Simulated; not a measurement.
# NTh, PBE: a self-consistent calculation at fixed positions

Program: an electronic-structure code (development build), plane waves with its own PAW datasets. The cell matches entry 1537672 of the Crystallography Open Database, at 1.034 times its volume per atom.

## Input

Lengths are in Å, energies in eV and positions fractional. Keys for the starting density, mixing and convergence are left out.

```yaml
crystal:
  lattice:
    - [0.0, 2.60805329, 2.60805329]
    - [2.60805329, 0.0, 2.60805329]
    - [2.60805329, 2.60805329, 0.0]
  atoms:
    - { symbol: "N", position: [0.0, 0.0, 0.0] }
    - { symbol: Th, position: [0.5, 0.5, 0.5] }
kpoints:
  mp_grid: { grid: [6, 6, 6], shift: [0.0, 0.0, 0.0] }
magnetization:
  spin_polarized: false
scf:
  occupations: { method: gaussian, width: 0.0423 }
  lower_state_search: "off"
hamiltonian:
  pseudopotentials: { kind: paw }
  xc: pbe
basis:
  ecutwfc: 420
```

## Result

- Free energy: -13620.7928 eV per cell, -6810.3964 eV per atom (its zero depends on the PAW datasets)
- Energy extrapolated to zero smearing: -13620.7922 eV per cell
- Valence electrons: 17
- k-points at the start of the run: 16
- Spin: not polarised

Electrons near each atom are the smooth valence density's integral over a sphere (radii in Å: N 1.02, Th 1.40). The spheres may overlap, only waves up to 11 Å⁻¹ are summed, and the values aren't ionic charges.

| Atom | Electrons |
|---|---|
| N 1 | 4.80 |
| Th 2 | 8.63 |

Long-wave Fourier components of the smooth valence density, as its integral over the cell times exp(-iG·r), in electrons:

| h k l | d, Å | Re | Im |
|---|---|---|---|
| 0 0 1 | 3.011 | -0.39 | 0.00 |
| 0 1 0 | 3.011 | -0.39 | 0.00 |
| 1 0 0 | 3.011 | -0.39 | 0.00 |
| 1 1 1 | 3.011 | -0.39 | 0.00 |
| 0 1 1 | 2.608 | 5.82 | 0.00 |
| 1 0 1 | 2.608 | 5.82 | 0.00 |
| 1 1 0 | 2.608 | 5.82 | 0.00 |
| 0 1 -1 | 1.844 | 2.32 | 0.00 |
| 1 0 -1 | 1.844 | 2.32 | 0.00 |
| 1 1 2 | 1.844 | 2.32 | 0.00 |
| 1 -1 0 | 1.844 | 2.32 | 0.00 |
| 1 2 1 | 1.844 | 2.32 | 0.00 |
| 2 1 1 | 1.844 | 2.32 | 0.00 |
| 1 1 -1 | 1.573 | 1.16 | 0.00 |

This state isn't known to be the ground state.
